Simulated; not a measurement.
# Y2Ge2K2S8, r2SCAN: a self-consistent calculation at fixed positions

Program: an electronic-structure code (development build), plane waves with its own PAW datasets. The cell is a known structure type with other elements put in, at an estimated volume, with no exact symmetry. It was generated, and needn't be a real material.

## Input

Lengths are in Å, energies in eV and positions fractional. Keys for the starting density, mixing and convergence are left out.

```yaml
crystal:
  lattice:
    - [6.37752939, 0.15838542, 0.05574054]
    - [0.16363357, 6.65602244, 0.06251539]
    - [-2.57929058, 0.01125163, 8.34442939]
  atoms:
    - { symbol: "Y", position: [0.229878, 0.467421, 0.551336] }
    - { symbol: "Y", position: [0.77854, 0.983938, 0.450259] }
    - { symbol: Ge, position: [0.784646, 0.521617, 0.681372] }
    - { symbol: Ge, position: [0.213297, 0.014991, 0.326123] }
    - { symbol: K, position: [0.276467, 0.504761, 0.069947] }
    - { symbol: K, position: [0.730307, 0.002093, 0.927598] }
    - { symbol: S, position: [0.5876, 0.516117, 0.844145] }
    - { symbol: S, position: [0.414027, 0.027667, 0.1495] }
    - { symbol: S, position: [0.033792, 0.759396, 0.715521] }
    - { symbol: S, position: [0.978893, 0.25624, 0.279895] }
    - { symbol: S, position: [0.998998, 0.235954, 0.708323] }
    - { symbol: S, position: [0.017856, 0.741599, 0.298462] }
    - { symbol: S, position: [0.557508, 0.581354, 0.42348] }
    - { symbol: S, position: [0.435352, 0.067061, 0.574319] }
kpoints:
  mp_grid: { grid: [3, 3, 2], shift: [0.5, 0.5, 0.5] }
magnetization:
  spin_polarized: false
scf:
  occupations: { method: fermi_dirac, width: 0.0101 }
  lower_state_search: "off"
hamiltonian:
  pseudopotentials: { kind: paw }
  xc: r2scan
basis:
  ecutwfc: 500
```

## Result

- Free energy: -26676.7550 eV per cell, -1905.4825 eV per atom (its zero depends on the PAW datasets)
- Energy extrapolated to zero smearing: -26676.7550 eV per cell
- Valence electrons: 116
- k-points at the start of the run: 9
- Spin: not polarised

Electrons near each atom are the smooth valence density's integral over a sphere (radii in Å: Y 1.40, Ge 1.40, K 1.40, S 1.32). The spheres may overlap, only waves up to 11 Å⁻¹ are summed, and the values aren't ionic charges.

| Atom | Electrons |
|---|---|
| Y 1 | 8.72 |
| Y 2 | 8.71 |
| Ge 3 | 13.35 |
| Ge 4 | 13.49 |
| K 5 | 7.82 |
| K 6 | 7.81 |
| S 7 | 5.40 |
| S 8 | 5.31 |
| S 9 | 5.40 |
| S 10 | 5.51 |
| S 11 | 5.40 |
| S 12 | 5.43 |
| S 13 | 5.35 |
| S 14 | 5.42 |

Long-wave Fourier components of the smooth valence density, as the integral over the cell of the density times exp(-iG·r), in electrons:

| h k l | d, Å | Re | Im |
|---|---|---|---|
| 0 0 1 | 8.366 | -23.8 | 0.55 |
| 0 1 0 | 6.649 | 0.66 | -0.23 |
| 1 0 0 | 6.103 | 7.86 | -1.09 |
| 1 0 -1 | 5.785 | 15.8 | 0.94 |
| 0 1 1 | 5.251 | -1.70 | -23.1 |
| 0 1 -1 | 5.160 | 0.10 | 22.7 |
| 1 1 0 | 4.619 | -3.65 | -2.03 |
| 1 1 -1 | 4.447 | 4.55 | 11.0 |
| 1 -1 0 | 4.383 | 5.50 | -1.82 |
| 1 0 1 | 4.369 | -29.3 | 0.76 |
| 1 -1 -1 | 4.286 | -5.70 | 9.34 |
| 0 0 2 | 4.183 | -6.60 | 0.65 |
| 1 0 -2 | 4.033 | -10.7 | -1.37 |
| 1 1 1 | 3.733 | 2.34 | 4.78 |

This state isn't known to be the ground state.
